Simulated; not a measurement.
# C6H12Cl6F6, r2SCAN: a self-consistent calculation at fixed positions

Program: an electronic-structure code (development build), plane waves with its own PAW datasets. The cell is a slab in vacuum. It was generated, and needn't be a real material.

## Input

Lengths are in Å, energies in eV and positions fractional. Keys for the starting density, mixing and convergence are left out.

```yaml
crystal:
  lattice:
    - [4.860667, 0.0, 0.0]
    - [0.116564, -4.114791, 0.0]
    - [0.0, 0.0, 30.028844]
  atoms:
    - { symbol: C, position: [0.305428, 0.865511, 0.024907] }
    - { symbol: C, position: [0.89645, 0.84424, 0.223762] }
    - { symbol: C, position: [0.500523, 0.831775, 0.426973] }
    - { symbol: C, position: [0.360502, 0.356041, 0.145578] }
    - { symbol: C, position: [0.947558, 0.330867, 0.348755] }
    - { symbol: C, position: [0.545993, 0.335717, 0.55044] }
    - { symbol: H, position: [0.277064, 0.597201, 0.014357] }
    - { symbol: H, position: [0.856688, 0.612199, 0.216377] }
    - { symbol: H, position: [0.436339, 0.582458, 0.417738] }
    - { symbol: H, position: [0.392224, 0.118698, 0.15283] }
    - { symbol: H, position: [0.987756, 0.106779, 0.355799] }
    - { symbol: H, position: [0.576752, 0.08105, 0.557928] }
    - { symbol: H, position: [0.504941, 0.900645, 0.037588] }
    - { symbol: H, position: [0.0831, 0.881271, 0.238777] }
    - { symbol: H, position: [0.677376, 0.877522, 0.44158] }
    - { symbol: H, position: [0.166399, 0.393548, 0.130337] }
    - { symbol: H, position: [0.758256, 0.371596, 0.334492] }
    - { symbol: H, position: [0.352435, 0.373993, 0.535282] }
    - { symbol: Cl, position: [0.053907, 0.985023, 0.058199] }
    - { symbol: Cl, position: [0.660429, 0.980222, 0.259379] }
    - { symbol: Cl, position: [0.241039, 0.966086, 0.46199] }
    - { symbol: Cl, position: [0.606319, 0.488009, 0.111867] }
    - { symbol: Cl, position: [0.194303, 0.473257, 0.312326] }
    - { symbol: Cl, position: [0.782668, 0.471726, 0.516037] }
    - { symbol: F, position: [0.885381, 0.039748, 0.190199] }
    - { symbol: F, position: [0.487441, 0.030029, 0.389106] }
    - { symbol: F, position: [0.061776, 0.011244, 0.59164] }
    - { symbol: F, position: [0.372597, 0.532794, 0.182526] }
    - { symbol: F, position: [0.965334, 0.5323, 0.385479] }
    - { symbol: F, position: [0.554379, 0.508584, 0.586501] }
kpoints:
  mp_grid: { grid: [4, 5, 1], shift: [0.0, 0.5, 0.0] }
magnetization:
  spin_polarized: false
scf:
  occupations: { method: fermi_dirac }
  lower_state_search: "off"
hamiltonian:
  pseudopotentials: { kind: paw }
  xc: r2scan
basis:
  ecutwfc: 500
```

## Result

- Free energy: -13055.2117 eV per cell, -435.1737 eV per atom (its zero depends on the PAW datasets)
- Energy extrapolated to zero smearing: -13055.0245 eV per cell
- Valence electrons: 120
- k-points at the start of the run: 11
- Spin: not polarised

Electrons near each atom are the smooth valence density's integral over a sphere (radii in Å: C 1.06, H 0.66, Cl 1.28, F 0.96). The spheres may overlap, only waves up to 11 Å⁻¹ are summed, and the values aren't ionic charges.

| Atom | Electrons |
|---|---|
| C 1 | 4.26 |
| C 2 | 5.44 |
| C 3 | 4.81 |
| C 4 | 5.20 |
| C 5 | 4.96 |
| C 6 | 5.26 |
| H 7 | 0.79 |
| H 8 | 1.01 |
| H 9 | 0.85 |
| H 10 | 1.00 |
| H 11 | 1.07 |
| H 12 | 0.88 |
| H 13 | 0.91 |
| H 14 | 0.98 |
| H 15 | 1.03 |
| H 16 | 0.94 |
| H 17 | 0.98 |
| H 18 | 0.93 |
| Cl 19 | 6.48 |
| Cl 20 | 6.55 |
| Cl 21 | 6.44 |
| Cl 22 | 6.52 |
| Cl 23 | 6.42 |
| Cl 24 | 6.48 |
| F 25 | 6.97 |
| F 26 | 6.83 |
| F 27 | 6.43 |
| F 28 | 6.91 |
| F 29 | 6.84 |
| F 30 | 6.92 |

Long-wave Fourier components of the smooth valence density, as its integral over the cell times exp(-iG·r), in electrons:

| h k l | d, Å | Re | Im |
|---|---|---|---|
| 0 0 1 | 30.029 | -26.0 | -52.9 |
| 0 0 2 | 15.014 | 10.7 | -15.2 |
| 0 0 3 | 10.010 | -10.1 | -0.17 |
| 0 0 4 | 7.507 | -11.2 | -7.14 |
| 0 0 5 | 6.006 | 23.9 | 9.22 |
| 0 0 6 | 5.005 | -9.11 | -17.7 |
| 1 0 0 | 4.859 | -3.78 | -1.31 |
| 1 0 1 | 4.796 | 2.80 | -7.88 |
| 1 0 -1 | 4.796 | 2.20 | -3.67 |
| 1 0 2 | 4.623 | -5.66 | -0.14 |
| 1 0 -2 | 4.623 | -8.55 | -11.7 |
| 1 0 3 | 4.371 | 0.28 | -3.20 |
| 1 0 -3 | 4.371 | 20.1 | -8.89 |
| 0 0 7 | 4.290 | 4.33 | -8.06 |

This state isn't known to be the ground state.
